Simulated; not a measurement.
# Sn2Pd6H4, a composed functional: a self-consistent calculation at fixed positions

Program: an electronic-structure code (development build), plane waves with its own PAW datasets. The cell is a known structure type with other elements put in, then strained and with its atoms displaced. It was generated, and needn't be a real material.

## Input

Lengths are in Å, energies in eV and positions fractional. Keys for the starting density, mixing and convergence are left out.

```yaml
crystal:
  lattice:
    - [3.859151, 5.060116, 0.02202]
    - [3.803109, -5.01642, -0.018063]
    - [-0.00233, -0.0184, -4.660472]
  atoms:
    - { symbol: Sn, position: [0.703023, 0.301568, 0.79306] }
    - { symbol: Sn, position: [0.29063, 0.660995, 0.306014] }
    - { symbol: Pd, position: [0.093931, 0.888046, 0.7464] }
    - { symbol: Pd, position: [0.916112, 0.128859, 0.15692] }
    - { symbol: Pd, position: [0.575472, 0.823515, 0.721887] }
    - { symbol: Pd, position: [0.423305, 0.193927, 0.158392] }
    - { symbol: Pd, position: [0.792826, 0.600236, 0.217315] }
    - { symbol: Pd, position: [0.163063, 0.36637, 0.7372] }
    - { symbol: H, position: [0.102944, 0.166825, 0.981081] }
    - { symbol: H, position: [0.852658, 0.857307, 0.492468] }
    - { symbol: H, position: [0.855821, 0.88825, 0.996151] }
    - { symbol: H, position: [0.157457, 0.178284, 0.488495] }
kpoints:
  mp_grid: { grid: [3, 3, 4], shift: [0.0, 0.5, 0.5] }
magnetization:
  spin_polarized: false
scf:
  occupations: { method: fermi_dirac }
  lower_state_search: "off"
hamiltonian:
  pseudopotentials: { kind: paw }
  xc: { exchange: r2scan, correlation: pbe }
basis:
  ecutwfc: 500
```

## Result

- Free energy: -54051.3616 eV per cell, -4504.2801 eV per atom (its zero depends on the PAW datasets)
- Energy extrapolated to zero smearing: -54051.3049 eV per cell
- Valence electrons: 140
- k-points at the start of the run: 18
- Spin: not polarised

Electrons near each atom are the smooth valence density's integral over a sphere (radii in Å: Sn 1.40, Pd 1.40, H 0.66). The spheres may overlap, only waves up to 11 Å⁻¹ are summed, and the values aren't ionic charges.

| Atom | Electrons |
|---|---|
| Sn 1 | 12.26 |
| Sn 2 | 12.05 |
| Pd 3 | 17.15 |
| Pd 4 | 17.64 |
| Pd 5 | 17.11 |
| Pd 6 | 17.20 |
| Pd 7 | 17.13 |
| Pd 8 | 17.46 |
| H 9 | 0.92 |
| H 10 | 0.60 |
| H 11 | 0.69 |
| H 12 | 0.65 |

Long-wave Fourier components of the smooth valence density, as its integral over the cell times exp(-iG·r), in electrons:

| h k l | d, Å | Re | Im |
|---|---|---|---|
| 1 0 0 | 6.132 | 7.06 | 0.80 |
| 0 1 0 | 6.066 | 4.25 | -5.90 |
| 1 -1 0 | 5.038 | 6.24 | 2.81 |
| 0 0 1 | 4.660 | 14.4 | 5.25 |
| 1 1 0 | 3.831 | -0.37 | -4.49 |
| 1 0 -1 | 3.720 | -6.42 | 5.98 |
| 0 1 1 | 3.703 | 0.74 | -9.33 |
| 1 0 1 | 3.700 | 10.8 | 11.6 |
| 0 1 -1 | 3.688 | 11.1 | -25.5 |
| 1 -1 -1 | 3.435 | 16.7 | -6.67 |
| 1 -1 1 | 3.408 | -10.3 | -11.0 |
| 2 -1 0 | 3.089 | 19.5 | 2.74 |
| 2 0 0 | 3.066 | -5.86 | -5.56 |
| 1 -2 0 | 3.063 | 6.28 | 0.43 |

This state isn't known to be the ground state.
